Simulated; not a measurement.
# KDyS2, PBE: a self-consistent calculation at fixed positions

Program: an electronic-structure code (development build), plane waves with its own PAW datasets. The cell is strained, with displaced atoms. It was generated, and needn't be a real material.

## Input

Lengths are in Å, energies in eV and positions fractional. Keys for the starting density, mixing and convergence are left out.

```yaml
crystal:
  lattice:
    - [1.929464, 3.408897, -0.076076]
    - [-2.042957, 3.474423, -0.010836]
    - [-2.123204, 1.089161, 7.229692]
  atoms:
    - { symbol: K, position: [0.999921, 0.971522, 0.981689] }
    - { symbol: Dy, position: [0.497484, 0.935315, 0.520928] }
    - { symbol: S, position: [0.351565, 0.481678, 0.733571] }
    - { symbol: S, position: [0.73336, 0.460351, 0.310548] }
kpoints:
  mp_grid: { grid: [5, 5, 3], shift: [0.5, 0.0, 0.0] }
magnetization:
  spin_polarized: false
scf:
  occupations: { method: fermi_dirac }
  lower_state_search: "off"
hamiltonian:
  pseudopotentials: { kind: paw }
  xc: pbe
basis:
  ecutwfc: 420
```

## Result

- Free energy: -13949.7404 eV per cell, -3487.4351 eV per atom (its zero depends on the PAW datasets)
- Energy extrapolated to zero smearing: -13949.3612 eV per cell
- Valence electrons: 41
- k-points at the start of the run: 38
- Spin: not polarised

Electrons near each atom are the smooth valence density's integral over a sphere (radii in Å: K 1.40, Dy 1.40, S 1.32). The spheres may overlap, only waves up to 11 Å⁻¹ are summed, and the values aren't ionic charges.

| Atom | Electrons |
|---|---|
| K 1 | 7.95 |
| Dy 2 | 17.94 |
| S 3 | 5.49 |
| S 4 | 5.35 |

Long-wave Fourier components of the smooth valence density, as the integral over the cell of the density times exp(-iG·r), in electrons:

| h k l | d, Å | Re | Im |
|---|---|---|---|
| 0 0 1 | 7.207 | -12.6 | 3.60 |
| 0 0 2 | 3.603 | 13.4 | -0.65 |
| 0 1 1 | 3.453 | -6.67 | -2.09 |
| 1 1 0 | 3.410 | -4.11 | -4.85 |
| 1 0 0 | 3.327 | -10.2 | 0.36 |
| 0 1 0 | 3.305 | 11.6 | 5.20 |
| 1 0 -1 | 3.273 | 13.7 | 2.01 |
| 1 1 1 | 3.253 | 12.1 | 6.79 |
| 0 1 2 | 2.953 | 21.7 | 3.29 |
| 1 1 -1 | 2.937 | 19.5 | 7.05 |
| 1 0 1 | 2.819 | 21.1 | -2.80 |
| 1 0 -2 | 2.723 | -3.46 | -4.25 |
| 0 1 -1 | 2.694 | -4.18 | -5.23 |
| 1 1 2 | 2.658 | -7.09 | -0.19 |

This state isn't known to be the ground state. Spin polarisation was switched off, and a magnetic state may lie much lower.
